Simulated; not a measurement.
# AuGe2K4, a composed functional: a self-consistent calculation at fixed positions

Program: an electronic-structure code (development build), plane waves with its own PAW datasets. The system is an isolated atom, molecule or cluster in a periodic box.

## Input

Lengths are in Å, energies in eV and positions fractional. Keys for the starting density, mixing and convergence are left out.

```yaml
crystal:
  lattice:
    - [19.013094, 0.0, 0.0]
    - [0.0, 14.18376, 0.0]
    - [0.0, 0.0, 14.293329]
  atoms:
    - { symbol: Au, position: [0.432774592, 0.404730308, 0.534709126] }
    - { symbol: Ge, position: [0.489802406, 0.390502273, 0.379313147] }
    - { symbol: K, position: [0.28515335, 0.404406481, 0.620686853] }
    - { symbol: K, position: [0.595087356, 0.421460023, 0.570637254] }
    - { symbol: Ge, position: [0.357725927, 0.382243319, 0.405084008] }
    - { symbol: K, position: [0.71484665, 0.402053831, 0.383550495] }
    - { symbol: K, position: [0.424089858, 0.617756681, 0.472785572] }
kpoints:
  mp_grid: { grid: [1, 1, 1], shift: [0.0, 0.0, 0.0] }
magnetization:
  spin_polarized: true
scf:
  occupations: { method: gaussian, width: 0.1639 }
hamiltonian:
  pseudopotentials: { kind: paw }
  xc: { exchange: slater, correlation: pbe }
basis:
  ecutwfc: 420
```

## Result

- Free energy: -27028.4217 eV per cell, -3861.2031 eV per atom (its zero depends on the PAW datasets)
- Energy extrapolated to zero smearing: -27028.4114 eV per cell
- Valence electrons: 83
- k-points at the start of the run: 1
- Spin: collinear
- Total spin moment of the cell: about 0.9 μB

Electrons near each atom are the smooth valence density's integral over a sphere (radii in Å: Au 1.40, Ge 1.40, K 1.40). The spheres may overlap, only waves up to 11 Å⁻¹ are summed, and the values aren't ionic charges. The spin moments are the program's own, from other spheres that don't overlap.

| Atom | Electrons | Spin moment, μB |
|---|---|---|
| Au 1 | 17.93 | 0.02 |
| Ge 2 | 12.75 | 0.11 |
| K 3 | 7.82 | 0.04 |
| K 4 | 7.83 | 0.02 |
| Ge 5 | 12.85 | 0.06 |
| K 6 | 7.79 | -0.07 |
| K 7 | 7.81 | 0.01 |

Long-wave Fourier components of the smooth valence density, as its integral over the cell times exp(-iG·r), in electrons:

| h k l | d, Å | Re | Im |
|---|---|---|---|
| 1 0 0 | 19.013 | -58.8 | -18.5 |
| 0 0 1 | 14.293 | -68.6 | -10.9 |
| 0 1 0 | 14.184 | -64.4 | -36.9 |
| 1 0 1 | 11.425 | 53.1 | 24.8 |
| 1 0 -1 | 11.425 | 46.6 | 7.31 |
| 1 1 0 | 11.369 | 38.4 | 38.1 |
| 1 -1 0 | 11.369 | 52.8 | -11.0 |
| 0 1 1 | 10.068 | 47.1 | 36.4 |
| 0 1 -1 | 10.068 | 59.7 | 21.8 |
| 2 0 0 | 9.507 | 15.7 | 27.6 |
| 1 1 1 | 8.898 | -31.1 | -39.4 |
| 1 1 -1 | 8.898 | -34.8 | -23.5 |
| 1 -1 1 | 8.898 | -52.4 | 3.97 |
| 1 -1 -1 | 8.898 | -36.6 | 11.8 |

This state isn't known to be the ground state.
